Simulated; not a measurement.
# P4Nb3Zr4, a composed functional: a self-consistent calculation at fixed positions

Program: an electronic-structure code (development build), plane waves with its own PAW datasets. The cell is a crystal's, with a point defect. It was generated, and needn't be a real material.

## Input

Lengths are in Å, energies in eV and positions fractional. Keys for the starting density, mixing and convergence are left out.

```yaml
crystal:
  lattice:
    - [6.565563, -0.044157, 0.127983]
    - [-0.022897, 3.491832, -0.10795]
    - [0.154949, -0.252052, 8.16445]
  atoms:
    - { symbol: P, position: [0.271082, 0.253132, 0.65066] }
    - { symbol: P, position: [0.231496, 0.822293, 0.11808] }
    - { symbol: P, position: [0.748818, 0.262482, 0.847938] }
    - { symbol: P, position: [0.737861, 0.777011, 0.38866] }
    - { symbol: Nb, position: [0.145889, 0.227023, 0.939332] }
    - { symbol: Nb, position: [0.656061, 0.244704, 0.583142] }
    - { symbol: Nb, position: [0.859582, 0.760827, 0.089773] }
    - { symbol: Zr, position: [0.049687, 0.250875, 0.342358] }
    - { symbol: Zr, position: [0.47578, 0.833748, 0.843572] }
    - { symbol: Zr, position: [0.564717, 0.211036, 0.183794] }
    - { symbol: Zr, position: [0.976427, 0.753089, 0.666155] }
kpoints:
  mp_grid: { grid: [3, 5, 3], shift: [0.5, 0.0, 0.5] }
magnetization:
  spin_polarized: false
scf:
  occupations: { method: methfessel_paxton, width: 0.0204 }
  lower_state_search: "off"
hamiltonian:
  pseudopotentials: { kind: paw }
  xc: { exchange: { slater: 0.61, rpbe: 0.39 }, correlation: lda }
basis:
  ecutwfc: 420
```

## Result

- Free energy: -33058.9147 eV per cell, -3005.3559 eV per atom (its zero depends on the PAW datasets)
- Energy extrapolated to zero smearing: -33058.9147 eV per cell
- Valence electrons: 107
- k-points at the start of the run: 23
- Spin: not polarised

Electrons near each atom are the smooth valence density's integral over a sphere (radii in Å: P 1.39, Nb 1.40, Zr 1.40). The spheres may overlap, only waves up to 11 Å⁻¹ are summed, and the values aren't ionic charges.

| Atom | Electrons |
|---|---|
| P 1 | 4.92 |
| P 2 | 5.34 |
| P 3 | 5.33 |
| P 4 | 5.22 |
| Nb 5 | 11.97 |
| Nb 6 | 11.95 |
| Nb 7 | 11.80 |
| Zr 8 | 10.18 |
| Zr 9 | 10.53 |
| Zr 10 | 10.30 |
| Zr 11 | 10.37 |

Long-wave Fourier components of the smooth valence density, as its integral over the cell times exp(-iG·r), in electrons:

| h k l | d, Å | Re | Im |
|---|---|---|---|
| 0 0 1 | 8.148 | 9.54 | 4.78 |
| 1 0 0 | 6.562 | 7.63 | 10.0 |
| 1 0 1 | 5.208 | 3.05 | -11.8 |
| 1 0 -1 | 5.019 | -4.63 | -4.02 |
| 0 0 2 | 4.074 | -1.74 | -8.04 |
| 1 0 2 | 3.522 | 16.9 | 1.12 |
| 0 1 0 | 3.487 | 8.71 | -8.81 |
| 1 0 -2 | 3.404 | -7.91 | -0.48 |
| 2 0 0 | 3.281 | 7.64 | -11.8 |
| 0 1 -1 | 3.279 | 8.95 | 5.98 |
| 0 1 1 | 3.137 | -1.00 | 6.90 |
| 1 -1 0 | 3.094 | 1.31 | -5.63 |
| 2 0 1 | 3.084 | -2.72 | 4.94 |
| 1 1 0 | 3.064 | -8.28 | 4.07 |

This state isn't known to be the ground state.
